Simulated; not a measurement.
# KCrS2, PBE +U with spin-orbit coupling: a self-consistent calculation at fixed positions

Program: an electronic-structure code (development build), plane waves with its own PAW datasets. The cell is a known structure type with other elements put in, at an estimated volume. It was generated, and needn't be a real material.

## Input

Lengths are in Å, energies in eV and positions fractional. Keys for the starting density, mixing and convergence are left out.

```yaml
crystal:
  lattice:
    - [1.947086, 3.372449, 0.0]
    - [-1.947086, 3.372449, 0.0]
    - [0.0, -2.248299, 6.958255]
  atoms:
    - { symbol: K, position: [0.1475, 0.1475, 0.4425] }
    - { symbol: Cr, position: [0.0, 0.0, 0.0], spin: 3, spin_axis: [0.0, -0.30746, 0.95156] }
    - { symbol: S, position: [0.2661, 0.2661, 0.7983] }
    - { symbol: S, position: [0.7417, 0.7417, 0.2251] }
kpoints:
  mp_grid: { grid: [5, 5, 3], shift: [0.5, 0.5, 0.5] }
magnetization:
  noncollinear: true
  spin_orbit: true
scf:
  occupations: { method: cold, width: 0.0776 }
hamiltonian:
  pseudopotentials: { kind: paw_fr }
  xc: pbe
  hubbard:
    projectors: all-electron-ortho-atomic
    sites: [{ species: Cr, l: d, u_eff: 1.93 }]
basis:
  ecutwfc: 420
```

## Result

- Free energy: -6720.1538 eV per cell, -1680.0385 eV per atom (its zero depends on the PAW datasets)
- Energy extrapolated to zero smearing: -6720.1538 eV per cell
- Valence electrons: 35
- k-points at the start of the run: 40
- Spin: spinor wavefunctions
- Total spin moment of the cell: about (0.0, -0.9, 2.9) μB

Electrons near each atom are the smooth valence density's integral over a sphere (radii in Å: K 1.40, Cr 1.40, S 1.32). The spheres may overlap, only waves up to 11 Å⁻¹ are summed, and the values aren't ionic charges. The spin moments are the program's own, under a smooth weight round each atom that overlaps its neighbours', so an atom can show some of a neighbour's spin and they needn't add up to the total.

| Atom | Electrons | Spin moment (x, y, z), μB |
|---|---|---|
| K 1 | 8.13 | 0.00, 0.01, -0.02 |
| Cr 2 | 12.73 | 0.00, -0.96, 2.96 |
| S 3 | 5.27 | 0.00, 0.07, -0.23 |
| S 4 | 5.33 | 0.00, 0.05, -0.16 |

Eigenvalues of the Hubbard occupation matrices (spin and orbital together):

- Cr 2 3d: 0.04 0.04 0.04 0.18 0.18 0.56 0.56 0.99 0.99 0.99

Long-wave Fourier components of the smooth valence density, as its integral over the cell times exp(-iG·r), in electrons:

| h k l | d, Å | Re | Im |
|---|---|---|---|
| 0 0 1 | 6.958 | 7.82 | -2.96 |
| 0 0 2 | 3.479 | 8.40 | 4.65 |
| 1 0 0 | 3.329 | 12.8 | -4.41 |
| 0 1 0 | 3.329 | 12.8 | -4.41 |
| 1 1 -1 | 3.329 | 12.8 | 4.41 |
| 1 0 -1 | 3.209 | 2.26 | 4.88 |
| 0 1 -1 | 3.209 | 2.26 | 4.88 |
| 1 1 0 | 3.209 | 2.26 | -4.88 |
| 0 1 1 | 2.833 | 9.35 | 2.13 |
| 1 0 1 | 2.833 | 9.35 | 2.13 |
| 1 1 -2 | 2.833 | 9.35 | -2.13 |
| 1 0 -2 | 2.623 | 6.71 | -4.64 |
| 0 1 -2 | 2.623 | 6.71 | -4.64 |
| 1 1 1 | 2.623 | 6.71 | 4.64 |

This state isn't known to be the ground state.
